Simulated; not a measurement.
# In4Tm2, PBE: a self-consistent calculation at fixed positions

Program: an electronic-structure code (development build), plane waves with its own PAW datasets. The cell is a known structure type with other elements put in, at an estimated volume. It was generated, and needn't be a real material.

## Input

Lengths are in Å, energies in eV and positions fractional. Keys for the starting density, mixing and convergence are left out.

```yaml
crystal:
  lattice:
    - [4.80293752, 0.0, 0.0]
    - [-2.40146876, 4.15946912, 0.0]
    - [0.0, 0.0, 7.59684746]
  atoms:
    - { symbol: In, position: [0.3333, 0.6667, 0.454] }
    - { symbol: In, position: [0.6666, 0.3333, 0.954] }
    - { symbol: In, position: [0.3333, 0.6667, 0.046] }
    - { symbol: In, position: [0.6667, 0.3334, 0.546] }
    - { symbol: Tm, position: [0.0, 0.0, 0.25], spin: 2.0 }
    - { symbol: Tm, position: [0.0, 0.0, 0.75], spin: -2.0 }
kpoints:
  mp_grid: { grid: [4, 4, 3], shift: [0.0, 0.0, 0.5] }
magnetization:
  spin_polarized: true
scf:
  occupations: { method: fermi_dirac }
hamiltonian:
  pseudopotentials: { kind: paw }
  xc: pbe
basis:
  ecutwfc: 420
```

## Result

- Free energy: -48217.1378 eV per cell, -8036.1896 eV per atom (its zero depends on the PAW datasets)
- Energy extrapolated to zero smearing: -48216.9116 eV per cell
- Valence electrons: 98
- k-points at the start of the run: 26 (the crystal's symmetry wasn't imposed)
- Spin: collinear
- Total spin moment of the cell: about 0.0 μB

Electrons near each atom are the smooth valence density's integral over a sphere (radii in Å: In 1.40, Tm 1.40). The spheres may overlap, only waves up to 11 Å⁻¹ are summed, and the values aren't ionic charges. The spin moments are the program's own, from other spheres that don't overlap.

| Atom | Electrons | Spin moment, μB |
|---|---|---|
| In 1 | 11.62 | 0.00 |
| In 2 | 11.62 | 0.00 |
| In 3 | 11.62 | 0.00 |
| In 4 | 11.62 | 0.00 |
| Tm 5 | 20.85 | 1.23 |
| Tm 6 | 20.85 | -1.23 |

Long-wave Fourier components of the smooth valence density, as its integral over the cell times exp(-iG·r), in electrons:

| h k l | d, Å | Re | Im |
|---|---|---|---|
| 0 1 0 | 4.160 | 17.6 | 0.00 |
| 1 0 0 | 4.160 | 17.6 | 0.00 |
| 1 -1 0 | 4.160 | 17.6 | -0.01 |
| 0 0 2 | 3.798 | -5.05 | 0.00 |
| 0 1 1 | 3.648 | 8.74 | 0.00 |
| 0 1 -1 | 3.648 | -8.74 | 0.00 |
| 1 0 1 | 3.648 | -8.74 | 0.00 |
| 1 0 -1 | 3.648 | 8.73 | 0.00 |
| 1 -1 1 | 3.648 | 8.74 | 0.00 |
| 1 -1 -1 | 3.648 | -8.74 | 0.00 |
| 0 1 2 | 2.805 | -42.1 | 0.00 |
| 0 1 -2 | 2.805 | -42.1 | 0.00 |
| 1 0 2 | 2.805 | -42.1 | 0.00 |
| 1 0 -2 | 2.805 | -42.1 | 0.00 |

This state isn't known to be the ground state. An open f shell has many self-consistent states, and a run often ends in a higher one.
